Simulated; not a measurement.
# Gd4Pt4, PBE: a self-consistent calculation at fixed positions

Program: an electronic-structure code (development build), plane waves with its own PAW datasets. The cell is a known structure type with other elements put in, at an estimated volume. It was generated, and needn't be a real material.

## Input

Lengths are in Å, energies in eV and positions fractional. Keys for the starting density, mixing and convergence are left out.

```yaml
crystal:
  lattice:
    - [7.0317383, 0.0, 0.0]
    - [0.0, 3.65727764, 0.0]
    - [-0.38069298, 0.0, 6.93955349]
  atoms:
    - { symbol: Gd, position: [0.318, 0.25, 0.9211], spin: 7.0 }
    - { symbol: Gd, position: [0.682, 0.75, 0.0789], spin: 7.0 }
    - { symbol: Pt, position: [0.4737, 0.25, 0.3092] }
    - { symbol: Pt, position: [0.5263, 0.75, 0.6908] }
    - { symbol: Pt, position: [0.0076, 0.25, 0.1871] }
    - { symbol: Pt, position: [0.9924, 0.75, 0.8129] }
    - { symbol: Gd, position: [0.8215, 0.25, 0.5492], spin: 7.0 }
    - { symbol: Gd, position: [0.1785, 0.75, 0.4508], spin: 7.0 }
kpoints:
  mp_grid: { grid: [3, 5, 3], shift: [0.5, 0.5, 0.0] }
magnetization:
  spin_polarized: true
scf:
  occupations: { method: fermi_dirac, width: 0.018 }
hamiltonian:
  pseudopotentials: { kind: paw }
  xc: pbe
basis:
  ecutwfc: 420
```

## Result

- Free energy: -87428.0040 eV per cell, -10928.5005 eV per atom (its zero depends on the PAW datasets)
- Energy extrapolated to zero smearing: -87428.0014 eV per cell
- Valence electrons: 144
- k-points at the start of the run: 15
- Spin: collinear
- Total spin moment of the cell: about 28.8 μB

Electrons near each atom are the smooth valence density's integral over a sphere (radii in Å: Gd 1.40, Pt 1.40). The spheres may overlap, only waves up to 11 Å⁻¹ are summed, and the values aren't ionic charges. The spin moments are the program's own, from other spheres that don't overlap.

| Atom | Electrons | Spin moment, μB |
|---|---|---|
| Gd 1 | 15.85 | 6.97 |
| Gd 2 | 15.85 | 6.97 |
| Pt 3 | 17.03 | 0.00 |
| Pt 4 | 17.03 | 0.00 |
| Pt 5 | 17.04 | 0.01 |
| Pt 6 | 17.04 | 0.01 |
| Gd 7 | 15.91 | 6.96 |
| Gd 8 | 15.91 | 6.96 |

Long-wave Fourier components of the smooth valence density, as the integral over the cell of the density times exp(-iG·r), in electrons:

| h k l | d, Å | Re | Im |
|---|---|---|---|
| 1 0 0 | 7.021 | 1.05 | 0.00 |
| 0 0 1 | 6.940 | -1.63 | 0.00 |
| 1 0 -1 | 5.077 | 1.21 | 0.00 |
| 1 0 1 | 4.806 | -1.43 | 0.00 |
| 2 0 0 | 3.511 | 18.1 | 0.00 |
| 0 0 2 | 3.470 | -3.96 | 0.00 |
| 1 1 0 | 3.244 | -5.06 | 0.00 |
| 1 -1 0 | 3.244 | 5.06 | 0.00 |
| 0 1 1 | 3.236 | -25.9 | 0.00 |
| 0 1 -1 | 3.236 | 25.9 | 0.00 |
| 2 0 -1 | 3.204 | 9.42 | 0.00 |
| 1 0 -2 | 3.181 | -26.6 | 0.00 |
| 2 0 1 | 3.066 | -6.75 | 0.00 |
| 1 0 2 | 3.045 | 32.0 | 0.00 |

This state isn't known to be the ground state.
